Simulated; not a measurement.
# F12Cs2Sn2, a composed functional: a self-consistent calculation at fixed positions

Program: an electronic-structure code (development build), plane waves with its own PAW datasets. The cell is a known structure type with other elements put in, at an estimated volume. It was generated, and needn't be a real material.

## Input

Lengths are in Å, energies in eV and positions fractional. Keys for the starting density, mixing and convergence are left out.

```yaml
crystal:
  lattice:
    - [5.47026, 0.0, 0.0]
    - [0.0, 5.47026, 0.0]
    - [0.0, 0.0, 10.61315]
  atoms:
    - { symbol: F, position: [0.28, 0.13, 0.11] }
    - { symbol: F, position: [0.13, 0.72, 0.89] }
    - { symbol: F, position: [0.72, 0.87, 0.11] }
    - { symbol: F, position: [0.87, 0.28, 0.89] }
    - { symbol: F, position: [0.72, 0.13, 0.61] }
    - { symbol: F, position: [0.87, 0.72, 0.39] }
    - { symbol: F, position: [0.28, 0.87, 0.61] }
    - { symbol: F, position: [0.13, 0.28, 0.39] }
    - { symbol: F, position: [0.29, 0.71, 0.25] }
    - { symbol: F, position: [0.71, 0.71, 0.75] }
    - { symbol: F, position: [0.71, 0.29, 0.25] }
    - { symbol: F, position: [0.29, 0.29, 0.75] }
    - { symbol: Cs, position: [0.5, 0.5, 0.0] }
    - { symbol: Cs, position: [0.5, 0.5, 0.5] }
    - { symbol: Sn, position: [0.0, 0.0, 0.25] }
    - { symbol: Sn, position: [0.0, 0.0, 0.75] }
kpoints:
  mp_grid: { grid: [4, 4, 2], shift: [0.5, 0.5, 0.0] }
magnetization:
  spin_polarized: false
scf:
  occupations: { method: gaussian, width: 0.0363 }
  lower_state_search: "off"
hamiltonian:
  pseudopotentials: { kind: paw }
  xc: { exchange: { rpbe: 0.73, rpw86: 0.27 }, correlation: pbe }
basis:
  ecutwfc: 420
```

## Result

- Free energy: -33210.7121 eV per cell, -2075.6695 eV per atom (its zero depends on the PAW datasets)
- Energy extrapolated to zero smearing: -33210.6988 eV per cell
- Valence electrons: 130
- k-points at the start of the run: 6
- Spin: not polarised

Electrons near each atom are the smooth valence density's integral over a sphere (radii in Å: F 0.96, Cs 1.40, Sn 1.40). The spheres may overlap, only waves up to 11 Å⁻¹ are summed, and the values aren't ionic charges.

| Atom | Electrons |
|---|---|
| F 1 | 6.58 |
| F 2 | 6.58 |
| F 3 | 6.58 |
| F 4 | 6.58 |
| F 5 | 6.58 |
| F 6 | 6.58 |
| F 7 | 6.58 |
| F 8 | 6.58 |
| F 9 | 6.55 |
| F 10 | 6.55 |
| F 11 | 6.55 |
| F 12 | 6.55 |
| Cs 13 | 6.70 |
| Cs 14 | 6.70 |
| Sn 15 | 11.75 |
| Sn 16 | 11.75 |

Long-wave Fourier components of the smooth valence density, as its integral over the cell times exp(-iG·r), in electrons:

| h k l | d, Å | Re | Im |
|---|---|---|---|
| 0 1 0 | 5.470 | 16.3 | 0.00 |
| 1 0 0 | 5.470 | 16.3 | 0.00 |
| 0 0 2 | 5.307 | -26.1 | 0.00 |
| 1 1 0 | 3.868 | 23.1 | 0.00 |
| 1 -1 0 | 3.868 | 23.1 | 0.00 |
| 0 1 2 | 3.809 | -19.2 | -20.8 |
| 0 1 -2 | 3.809 | -19.2 | 20.8 |
| 1 0 2 | 3.809 | -19.2 | 20.8 |
| 1 0 -2 | 3.809 | -19.2 | -20.8 |
| 1 1 1 | 3.634 | 0.00 | -0.55 |
| 1 1 -1 | 3.634 | 0.00 | 0.55 |
| 1 -1 1 | 3.634 | 0.00 | 0.55 |
| 1 -1 -1 | 3.634 | 0.00 | -0.55 |
| 1 1 2 | 3.126 | -12.2 | 0.00 |

This state isn't known to be the ground state.
